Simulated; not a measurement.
# O6Cr2, r2SCAN +U: a self-consistent calculation at fixed positions

Program: an electronic-structure code (development build), plane waves with its own PAW datasets. The cell is strained, with displaced atoms. It was generated, and needn't be a real material.

## Input

Lengths are in Å, energies in eV and positions fractional. Keys for the starting density, mixing and convergence are left out.

```yaml
crystal:
  lattice:
    - [2.50288457, 4.40572455, 0.00868745]
    - [2.34759034, -4.31881277, 0.05549346]
    - [-0.07696617, 0.03141369, -5.65779171]
  atoms:
    - { symbol: O, position: [0.15273897, 0.48905721, 0.74128073] }
    - { symbol: O, position: [0.45653481, 0.12032702, 0.26577514] }
    - { symbol: Cr, position: [0.91983331, 0.1204294, 0.7463715] }
    - { symbol: Cr, position: [0.11365632, 0.90783383, 0.23614103] }
    - { symbol: O, position: [0.88254678, 0.88175441, 0.99595305] }
    - { symbol: O, position: [0.87347459, 0.85982744, 0.49516738] }
    - { symbol: O, position: [0.67018096, 0.18414749, 0.74600545] }
    - { symbol: O, position: [0.20191861, 0.62800121, 0.26702703] }
kpoints:
  mp_grid: { grid: [4, 4, 3], shift: [0.0, 0.0, 0.0] }
magnetization:
  spin_polarized: false
scf:
  occupations: { method: fermi_dirac }
  lower_state_search: "off"
hamiltonian:
  pseudopotentials: { kind: paw }
  xc: r2scan
  hubbard:
    projectors: all-electron-ortho-atomic
    sites: [{ species: Cr, l: d, u: 2.04, j: 0.86 }]
basis:
  ecutwfc: 500
```

## Result

- Free energy: -10167.9462 eV per cell, -1270.9933 eV per atom (its zero depends on the PAW datasets)
- Energy extrapolated to zero smearing: -10167.9455 eV per cell
- Valence electrons: 64
- k-points at the start of the run: 26
- Spin: not polarised

Electrons near each atom are the smooth valence density's integral over a sphere (radii in Å: O 0.95, Cr 1.40). The spheres may overlap, only waves up to 11 Å⁻¹ are summed, and the values aren't ionic charges.

| Atom | Electrons |
|---|---|
| O 1 | 5.72 |
| O 2 | 5.83 |
| Cr 3 | 17.01 |
| Cr 4 | 16.41 |
| O 5 | 5.74 |
| O 6 | 5.66 |
| O 7 | 5.92 |
| O 8 | 5.58 |

Eigenvalues of the Hubbard occupation matrices (for one spin):

- Cr 3 3d: 0.40 0.42 0.43 0.43 0.47
- Cr 4 3d: 0.39 0.41 0.42 0.46 0.48

Long-wave Fourier components of the smooth valence density, as the integral over the cell of the density times exp(-iG·r), in electrons:

| h k l | d, Å | Re | Im |
|---|---|---|---|
| 0 0 1 | 5.656 | -0.85 | 0.03 |
| 1 -1 0 | 4.360 | 1.58 | 1.39 |
| 1 0 0 | 4.303 | 22.4 | -0.67 |
| 0 1 0 | 4.173 | 21.0 | 1.23 |
| 1 -1 1 | 3.473 | -23.4 | -0.87 |
| 1 0 -1 | 3.455 | 18.2 | -4.96 |
| 1 -1 -1 | 3.434 | 25.6 | -0.48 |
| 0 1 -1 | 3.405 | -15.7 | 4.30 |
| 1 0 1 | 3.394 | -16.3 | 4.66 |
| 0 1 1 | 3.313 | 17.9 | -3.77 |
| 0 0 2 | 2.828 | -25.6 | -0.39 |
| 2 -1 0 | 2.533 | 6.02 | 13.6 |
| 1 -2 0 | 2.454 | 3.91 | -15.4 |
| 1 1 0 | 2.423 | 13.8 | 15.3 |

This state isn't known to be the ground state. Spin polarisation was switched off, and a magnetic state may lie much lower.
